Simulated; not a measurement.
# Li2Mn4O8, PBE: a self-consistent calculation at fixed positions

Program: an electronic-structure code (development build), plane waves with its own PAW datasets. The cell matches entry 1514009 of the Crystallography Open Database, at 1.049 times its volume per atom.

## Input

Lengths are in Å, energies in eV and positions fractional. Keys for the starting density, mixing and convergence are left out.

```yaml
crystal:
  lattice:
    - [0.0, 4.16874011, 4.16874011]
    - [4.16874011, 0.0, 4.16874011]
    - [4.16874011, 4.16874011, 0.0]
  atoms:
    - { symbol: Li, position: [0.125, 0.125, 0.125], spin: 0.0 }
    - { symbol: Li, position: [0.875, 0.875, 0.875], spin: 0.0 }
    - { symbol: Mn, position: [0.5, 0.5, 0.5], spin: 4.5 }
    - { symbol: Mn, position: [0.0, 0.5, 0.5], spin: 4.5 }
    - { symbol: Mn, position: [0.5, 0.5, 0.0], spin: 4.5 }
    - { symbol: Mn, position: [0.5, 0.0, 0.5], spin: 4.5 }
    - { symbol: O, position: [0.2644, 0.2644, 0.2644], spin: 0.0 }
    - { symbol: O, position: [0.2932, 0.7356, 0.7356], spin: 0.0 }
    - { symbol: O, position: [0.2644, 0.2644, 0.7068], spin: 0.0 }
    - { symbol: O, position: [0.7356, 0.2932, 0.7356], spin: 0.0 }
    - { symbol: O, position: [0.7068, 0.2644, 0.2644], spin: 0.0 }
    - { symbol: O, position: [0.7356, 0.7356, 0.7356], spin: 0.0 }
    - { symbol: O, position: [0.2644, 0.7068, 0.2644], spin: 0.0 }
    - { symbol: O, position: [0.7356, 0.7356, 0.2932], spin: 0.0 }
kpoints:
  mp_grid: { grid: [4, 4, 4], shift: [0.0, 0.0, 0.0] }
magnetization:
  spin_polarized: true
scf:
  occupations: { method: gaussian, width: 0.0178 }
hamiltonian:
  pseudopotentials: { kind: paw }
  xc: pbe
basis:
  ecutwfc: 420
```

## Result

- Free energy: -20550.2906 eV per cell, -1467.8779 eV per atom (its zero depends on the PAW datasets)
- Energy extrapolated to zero smearing: -20550.2898 eV per cell
- Valence electrons: 114
- k-points at the start of the run: 8
- Spin: collinear
- Total spin moment of the cell: about 10.0 μB

Electrons near each atom are the smooth valence density's integral over a sphere (radii in Å: Li 1.40, Mn 1.40, O 0.95). The spheres may overlap, only waves up to 11 Å⁻¹ are summed, and the values aren't ionic charges. The spin moments are the program's own, from other spheres that don't overlap.

| Atom | Electrons | Spin moment, μB |
|---|---|---|
| Li 1 | 3.27 | 0.01 |
| Li 2 | 3.27 | 0.01 |
| Mn 3 | 15.30 | 2.16 |
| Mn 4 | 15.30 | 2.16 |
| Mn 5 | 15.30 | 2.16 |
| Mn 6 | 15.30 | 2.16 |
| O 7 | 5.68 | 0.01 |
| O 8 | 5.68 | 0.01 |
| O 9 | 5.68 | 0.01 |
| O 10 | 5.68 | 0.01 |
| O 11 | 5.68 | 0.01 |
| O 12 | 5.68 | 0.01 |
| O 13 | 5.68 | 0.01 |
| O 14 | 5.68 | 0.01 |

Long-wave Fourier components of the smooth valence density, as its integral over the cell times exp(-iG·r), in electrons:

| h k l | d, Å | Re | Im |
|---|---|---|---|
| 0 0 1 | 4.814 | -27.6 | 0.00 |
| 0 1 0 | 4.814 | -27.6 | 0.00 |
| 1 0 0 | 4.814 | -27.6 | 0.00 |
| 1 1 1 | 4.814 | 27.6 | 0.00 |
| 0 1 -1 | 2.948 | 4.82 | 0.00 |
| 1 0 -1 | 2.948 | 4.82 | 0.00 |
| 1 1 2 | 2.948 | -4.82 | 0.00 |
| 1 2 1 | 2.948 | -4.82 | 0.00 |
| 1 -1 0 | 2.948 | 4.82 | 0.00 |
| 2 1 1 | 2.948 | -4.82 | 0.00 |
| 0 1 2 | 2.514 | -19.2 | 0.00 |
| 0 2 1 | 2.514 | -19.2 | 0.00 |
| 1 0 2 | 2.514 | -19.2 | 0.00 |
| 1 1 -1 | 2.514 | 19.2 | 0.00 |

This state isn't known to be the ground state.
